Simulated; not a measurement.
# PdCl4K2, a composed functional: a self-consistent calculation at fixed positions

Program: an electronic-structure code (development build), plane waves with its own PAW datasets. The cell is a known structure type with other elements put in, at an estimated volume. It was generated, and needn't be a real material.

## Input

Lengths are in Å, energies in eV and positions fractional. Keys for the starting density, mixing and convergence are left out.

```yaml
crystal:
  lattice:
    - [7.07019258, 0.0, 0.0]
    - [0.0, 7.07019258, 0.0]
    - [0.0, 0.0, 4.15781867]
  atoms:
    - { symbol: Pd, position: [0.5, 0.5, 0.5] }
    - { symbol: Cl, position: [0.737, 0.263, 0.5] }
    - { symbol: Cl, position: [0.737, 0.737, 0.5] }
    - { symbol: Cl, position: [0.263, 0.737, 0.5] }
    - { symbol: Cl, position: [0.263, 0.263, 0.5] }
    - { symbol: K, position: [0.0, 0.5, 0.0] }
    - { symbol: K, position: [0.5, 0.0, 0.0] }
kpoints:
  mp_grid: { grid: [3, 3, 4], shift: [0.5, 0.5, 0.5] }
magnetization:
  spin_polarized: false
scf:
  occupations: { method: fermi_dirac }
  lower_state_search: "off"
hamiltonian:
  pseudopotentials: { kind: paw }
  xc: { exchange: r2scan, correlation: pbe }
basis:
  ecutwfc: 500
```

## Result

- Free energy: -14416.3311 eV per cell, -2059.4759 eV per atom (its zero depends on the PAW datasets)
- Energy extrapolated to zero smearing: -14416.3310 eV per cell
- Valence electrons: 64
- k-points at the start of the run: 6
- Spin: not polarised

Electrons near each atom are the smooth valence density's integral over a sphere (radii in Å: Pd 1.40, Cl 1.28, K 1.40). The spheres may overlap, only waves up to 11 Å⁻¹ are summed, and the values aren't ionic charges.

| Atom | Electrons |
|---|---|
| Pd 1 | 17.22 |
| Cl 2 | 6.26 |
| Cl 3 | 6.26 |
| Cl 4 | 6.26 |
| Cl 5 | 6.26 |
| K 6 | 7.82 |
| K 7 | 7.82 |

Long-wave Fourier components of the smooth valence density, as its integral over the cell times exp(-iG·r), in electrons:

| h k l | d, Å | Re | Im |
|---|---|---|---|
| 0 1 0 | 7.070 | -18.5 | 0.00 |
| 1 0 0 | 7.070 | -18.5 | 0.00 |
| 1 1 0 | 4.999 | 1.30 | 0.00 |
| 1 -1 0 | 4.999 | 1.30 | 0.00 |
| 0 0 1 | 4.158 | -21.1 | 0.00 |
| 0 1 1 | 3.584 | 14.4 | 0.00 |
| 0 1 -1 | 3.584 | 14.4 | 0.00 |
| 1 0 1 | 3.584 | 14.4 | 0.00 |
| 1 0 -1 | 3.584 | 14.4 | 0.00 |
| 0 2 0 | 3.535 | 7.41 | 0.00 |
| 2 0 0 | 3.535 | 7.41 | 0.00 |
| 1 1 1 | 3.197 | -22.8 | 0.00 |
| 1 1 -1 | 3.197 | -22.8 | 0.00 |
| 1 -1 1 | 3.197 | -22.8 | 0.00 |

This state isn't known to be the ground state.
